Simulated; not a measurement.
# Ba2Cu3Br2O4, a composed functional: a self-consistent calculation at fixed positions

Program: an electronic-structure code (development build), plane waves with its own PAW datasets. The cell matches entry 2002310 of the Crystallography Open Database, at 0.992 times its volume per atom.

## Input

Lengths are in Å, energies in eV and positions fractional. Keys for the starting density, mixing and convergence are left out.

```yaml
crystal:
  lattice:
    - [-2.76257113, 2.76257113, 7.25997708]
    - [2.76257113, -2.76257113, 7.25997708]
    - [2.76257113, 2.76257113, -7.25997708]
  atoms:
    - { symbol: Ba, position: [0.365, 0.365, 0.0] }
    - { symbol: Ba, position: [0.635, 0.635, 0.0] }
    - { symbol: Cu, position: [0.5, 0.0, 0.5] }
    - { symbol: Cu, position: [0.0, 0.5, 0.5] }
    - { symbol: Cu, position: [0.0, 0.0, 0.0] }
    - { symbol: Br, position: [0.75, 0.25, 0.5] }
    - { symbol: Br, position: [0.25, 0.75, 0.5] }
    - { symbol: O, position: [0.25, 0.25, 0.5] }
    - { symbol: O, position: [0.25, 0.75, 0.0] }
    - { symbol: O, position: [0.75, 0.75, 0.5] }
    - { symbol: O, position: [0.75, 0.25, 0.0] }
kpoints:
  mp_grid: { grid: [4, 4, 5], shift: [0.0, 0.0, 0.0] }
magnetization:
  spin_polarized: false
scf:
  occupations: { method: fermi_dirac }
  lower_state_search: "off"
hamiltonian:
  pseudopotentials: { kind: paw }
  xc: { exchange: r2scan, correlation: pbe }
basis:
  ecutwfc: 500
```

## Result

- Free energy: -39686.7395 eV per cell, -3607.8854 eV per atom (its zero depends on the PAW datasets)
- Energy extrapolated to zero smearing: -39686.6760 eV per cell
- Valence electrons: 115
- k-points at the start of the run: 27
- Spin: not polarised

Electrons near each atom are the smooth valence density's integral over a sphere (radii in Å: Ba 1.40, Cu 1.40, Br 1.40, O 0.95). The spheres may overlap, only waves up to 11 Å⁻¹ are summed, and the values aren't ionic charges.

| Atom | Electrons |
|---|---|
| Ba 1 | 7.38 |
| Ba 2 | 7.38 |
| Cu 3 | 19.05 |
| Cu 4 | 19.05 |
| Cu 5 | 19.03 |
| Br 6 | 6.21 |
| Br 7 | 6.21 |
| O 8 | 5.70 |
| O 9 | 5.70 |
| O 10 | 5.70 |
| O 11 | 5.70 |

Long-wave Fourier components of the smooth valence density, as its integral over the cell times exp(-iG·r), in electrons:

| h k l | d, Å | Re | Im |
|---|---|---|---|
| 1 1 -1 | 7.260 | 62.9 | 0.00 |
| 0 1 0 | 5.164 | 8.31 | 0.00 |
| 0 1 -1 | 5.164 | 8.31 | 0.00 |
| 1 0 0 | 5.164 | 8.31 | 0.00 |
| 1 0 -1 | 5.164 | 8.31 | 0.00 |
| 0 0 1 | 3.907 | -14.4 | 0.00 |
| 1 -1 0 | 3.907 | -14.4 | 0.00 |
| 1 2 -2 | 3.641 | 23.2 | 0.00 |
| 1 2 -1 | 3.641 | 23.2 | 0.00 |
| 2 1 -2 | 3.641 | 23.2 | 0.00 |
| 2 1 -1 | 3.641 | 23.2 | 0.00 |
| 2 2 -2 | 3.630 | 65.5 | 0.00 |
| 0 2 -1 | 3.440 | -9.07 | 0.00 |
| 1 1 0 | 3.440 | -9.07 | 0.00 |

This state isn't known to be the ground state.
